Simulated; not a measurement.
# Tl2S4Cr2, RPBE: a self-consistent calculation at fixed positions

Program: an electronic-structure code (development build), plane waves with its own PAW datasets. The cell is strained, with displaced atoms. It was generated, and needn't be a real material.

## Input

Lengths are in Å, energies in eV and positions fractional. Keys for the starting density, mixing and convergence are left out.

```yaml
crystal:
  lattice:
    - [5.327818, 3.078771, -1.0e-05]
    - [-1.774798, 3.076794, -0.001444]
    - [1.77742, 1.023665, 7.34087]
  atoms:
    - { symbol: Tl, position: [0.354233, 0.47467, 0.496665] }
    - { symbol: Tl, position: [0.832515, 0.037819, 0.493295] }
    - { symbol: S, position: [0.122807, 0.482992, 0.178144] }
    - { symbol: S, position: [0.622325, 0.988619, 0.202603] }
    - { symbol: Cr, position: [0.012196, 0.973129, 0.984284] }
    - { symbol: Cr, position: [0.515743, 0.448293, 0.994953] }
    - { symbol: S, position: [0.386318, 0.988256, 0.821217] }
    - { symbol: S, position: [0.890325, 0.553225, 0.826472] }
kpoints:
  mp_grid: { grid: [3, 5, 3], shift: [0.5, 0.0, 0.5] }
magnetization:
  spin_polarized: false
scf:
  occupations: { method: fermi_dirac }
  lower_state_search: "off"
hamiltonian:
  pseudopotentials: { kind: paw }
  xc: rpbe
basis:
  ecutwfc: 420
```

## Result

- Free energy: -33306.5657 eV per cell, -4163.3207 eV per atom (its zero depends on the PAW datasets)
- Energy extrapolated to zero smearing: -33306.3790 eV per cell
- Valence electrons: 78
- k-points at the start of the run: 23
- Spin: not polarised

Electrons near each atom are the smooth valence density's integral over a sphere (radii in Å: Tl 1.40, S 1.32, Cr 1.40). The spheres may overlap, only waves up to 11 Å⁻¹ are summed, and the values aren't ionic charges.

| Atom | Electrons |
|---|---|
| Tl 1 | 11.21 |
| Tl 2 | 11.21 |
| S 3 | 5.31 |
| S 4 | 5.31 |
| Cr 5 | 13.48 |
| Cr 6 | 13.27 |
| S 7 | 5.39 |
| S 8 | 5.46 |

Long-wave Fourier components of the smooth valence density, as its integral over the cell times exp(-iG·r), in electrons:

| h k l | d, Å | Re | Im |
|---|---|---|---|
| 0 0 1 | 7.341 | 11.4 | 0.59 |
| 1 0 0 | 5.926 | -1.12 | 0.97 |
| 1 0 1 | 5.372 | 2.32 | 0.01 |
| 1 0 -1 | 4.103 | 1.04 | -1.62 |
| 0 0 2 | 3.670 | 28.0 | 4.62 |
| 1 0 2 | 3.582 | -1.26 | 1.61 |
| 0 1 0 | 3.552 | 0.45 | -3.50 |
| 0 1 -1 | 3.198 | 1.31 | 1.39 |
| 0 1 1 | 3.196 | -1.26 | 2.43 |
| 1 1 0 | 3.048 | 18.1 | 14.9 |
| 2 0 1 | 3.047 | 15.2 | -13.7 |
| 1 -1 0 | 3.045 | 17.7 | 5.51 |
| 2 0 0 | 2.963 | 14.0 | 9.18 |
| 1 1 1 | 2.963 | 12.5 | -7.18 |

This state isn't known to be the ground state.
